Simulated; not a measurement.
# Tl2TiIn, r2SCAN: a self-consistent calculation at fixed positions

Program: an electronic-structure code (development build), plane waves with its own PAW datasets. The cell is a known structure type with other elements put in, then strained and with its atoms displaced. It was generated, and needn't be a real material.

## Input

Lengths are in Å, energies in eV and positions fractional. Keys for the starting density, mixing and convergence are left out.

```yaml
crystal:
  lattice:
    - [-0.002106, 3.611898, 3.496462]
    - [3.58746, 0.009461, 3.484896]
    - [3.587389, 3.60026, 0.009532]
  atoms:
    - { symbol: Tl, position: [0.186436, 0.250966, 0.295407] }
    - { symbol: Tl, position: [0.748223, 0.708771, 0.821046] }
    - { symbol: Ti, position: [0.507693, 0.495679, 0.440774] }
    - { symbol: In, position: [0.976555, 0.971272, 0.052425] }
kpoints:
  mp_grid: { grid: [5, 5, 5], shift: [0.0, 0.0, 0.5] }
magnetization:
  spin_polarized: false
scf:
  occupations: { method: fermi_dirac, width: 0.0375 }
  lower_state_search: "off"
hamiltonian:
  pseudopotentials: { kind: paw }
  xc: r2scan
basis:
  ecutwfc: 500
```

## Result

- Free energy: -31031.1403 eV per cell, -7757.7851 eV per atom (its zero depends on the PAW datasets)
- Energy extrapolated to zero smearing: -31031.1283 eV per cell
- Valence electrons: 51
- k-points at the start of the run: 63
- Spin: not polarised

Electrons near each atom are the smooth valence density's integral over a sphere (radii in Å: Tl 1.40, Ti 1.40, In 1.40). The spheres may overlap, only waves up to 11 Å⁻¹ are summed, and the values aren't ionic charges.

| Atom | Electrons |
|---|---|
| Tl 1 | 11.47 |
| Tl 2 | 11.51 |
| Ti 3 | 10.71 |
| In 4 | 11.48 |

Long-wave Fourier components of the smooth valence density, as its integral over the cell times exp(-iG·r), in electrons:

| h k l | d, Å | Re | Im |
|---|---|---|---|
| 1 0 0 | 4.118 | 3.94 | 2.58 |
| 1 1 1 | 4.114 | -1.44 | -3.05 |
| 0 1 0 | 4.100 | -1.95 | 1.17 |
| 0 0 1 | 4.099 | 2.06 | -6.94 |
| 1 0 1 | 3.601 | 0.68 | 3.66 |
| 0 1 1 | 3.588 | 0.19 | 5.91 |
| 1 1 0 | 3.486 | 0.97 | -2.72 |
| 1 -1 0 | 2.543 | 23.3 | 0.14 |
| 1 1 2 | 2.541 | 20.9 | -2.13 |
| 2 1 1 | 2.512 | 22.4 | 4.54 |
| 1 0 -1 | 2.501 | 20.3 | 6.22 |
| 1 2 1 | 2.500 | 23.0 | 4.46 |
| 0 1 -1 | 2.497 | 20.8 | 5.99 |
| 2 0 1 | 2.168 | -3.79 | -1.86 |

This state isn't known to be the ground state.
